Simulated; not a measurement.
# O8Cd4Sn2, a composed functional: a self-consistent calculation at fixed positions

Program: an electronic-structure code (development build), plane waves with its own PAW datasets. The cell matches entry 1522049 of the Crystallography Open Database, at 1.002 times its volume per atom.

## Input

Lengths are in Å, energies in eV and positions fractional. Keys for the starting density, mixing and convergence are left out.

```yaml
crystal:
  lattice:
    - [5.549326, 0.0, 0.0]
    - [0.0, 9.893929, 0.0]
    - [0.0, 0.0, 3.194915]
  atoms:
    - { symbol: O, position: [0.37, 0.31, 0.0] }
    - { symbol: O, position: [0.63, 0.69, 0.0] }
    - { symbol: O, position: [0.87, 0.19, 0.0] }
    - { symbol: O, position: [0.13, 0.81, 0.0] }
    - { symbol: Cd, position: [0.058, 0.32, 0.5] }
    - { symbol: Cd, position: [0.942, 0.68, 0.5] }
    - { symbol: Cd, position: [0.558, 0.18, 0.5] }
    - { symbol: Cd, position: [0.442, 0.82, 0.5] }
    - { symbol: Sn, position: [0.0, 0.0, 0.0] }
    - { symbol: Sn, position: [0.5, 0.5, 0.0] }
    - { symbol: O, position: [0.21, 0.05, 0.5] }
    - { symbol: O, position: [0.79, 0.95, 0.5] }
    - { symbol: O, position: [0.71, 0.45, 0.5] }
    - { symbol: O, position: [0.29, 0.55, 0.5] }
kpoints:
  mp_grid: { grid: [3, 2, 6], shift: [0.0, 0.5, 0.0] }
magnetization:
  spin_polarized: false
scf:
  occupations: { method: fermi_dirac }
  lower_state_search: "off"
hamiltonian:
  pseudopotentials: { kind: paw }
  xc: { exchange: { rpw86: 0.86, rpbe: 0.14 }, correlation: vwn5 }
basis:
  ecutwfc: 420
```

## Result

- Free energy: -50296.3172 eV per cell, -3592.5941 eV per atom (its zero depends on the PAW datasets)
- Energy extrapolated to zero smearing: -50296.3169 eV per cell
- Valence electrons: 156
- k-points at the start of the run: 8
- Spin: not polarised

Electrons near each atom are the smooth valence density's integral over a sphere (radii in Å: O 0.95, Cd 1.40, Sn 1.40). The spheres may overlap, only waves up to 11 Å⁻¹ are summed, and the values aren't ionic charges.

| Atom | Electrons |
|---|---|
| O 1 | 5.75 |
| O 2 | 5.75 |
| O 3 | 5.75 |
| O 4 | 5.75 |
| Cd 5 | 18.68 |
| Cd 6 | 18.68 |
| Cd 7 | 18.68 |
| Cd 8 | 18.68 |
| Sn 9 | 12.94 |
| Sn 10 | 12.94 |
| O 11 | 5.79 |
| O 12 | 5.79 |
| O 13 | 5.79 |
| O 14 | 5.79 |

Long-wave Fourier components of the smooth valence density, as its integral over the cell times exp(-iG·r), in electrons:

| h k l | d, Å | Re | Im |
|---|---|---|---|
| 0 2 0 | 4.947 | -19.6 | 0.00 |
| 1 1 0 | 4.840 | 5.67 | 0.00 |
| 1 -1 0 | 4.840 | 5.67 | 0.00 |
| 1 2 0 | 3.693 | 15.2 | 0.00 |
| 1 -2 0 | 3.693 | -15.2 | 0.00 |
| 0 0 1 | 3.195 | -39.2 | 0.00 |
| 1 3 0 | 2.835 | 54.0 | 0.00 |
| 1 -3 0 | 2.835 | 54.0 | 0.00 |
| 2 0 0 | 2.775 | 36.9 | 0.00 |
| 0 2 1 | 2.684 | 20.4 | 0.00 |
| 0 2 -1 | 2.684 | 20.4 | 0.00 |
| 2 1 0 | 2.672 | -16.9 | 0.00 |
| 2 -1 0 | 2.672 | 16.9 | 0.00 |
| 1 1 1 | 2.666 | 34.7 | 0.00 |

This state isn't known to be the ground state.
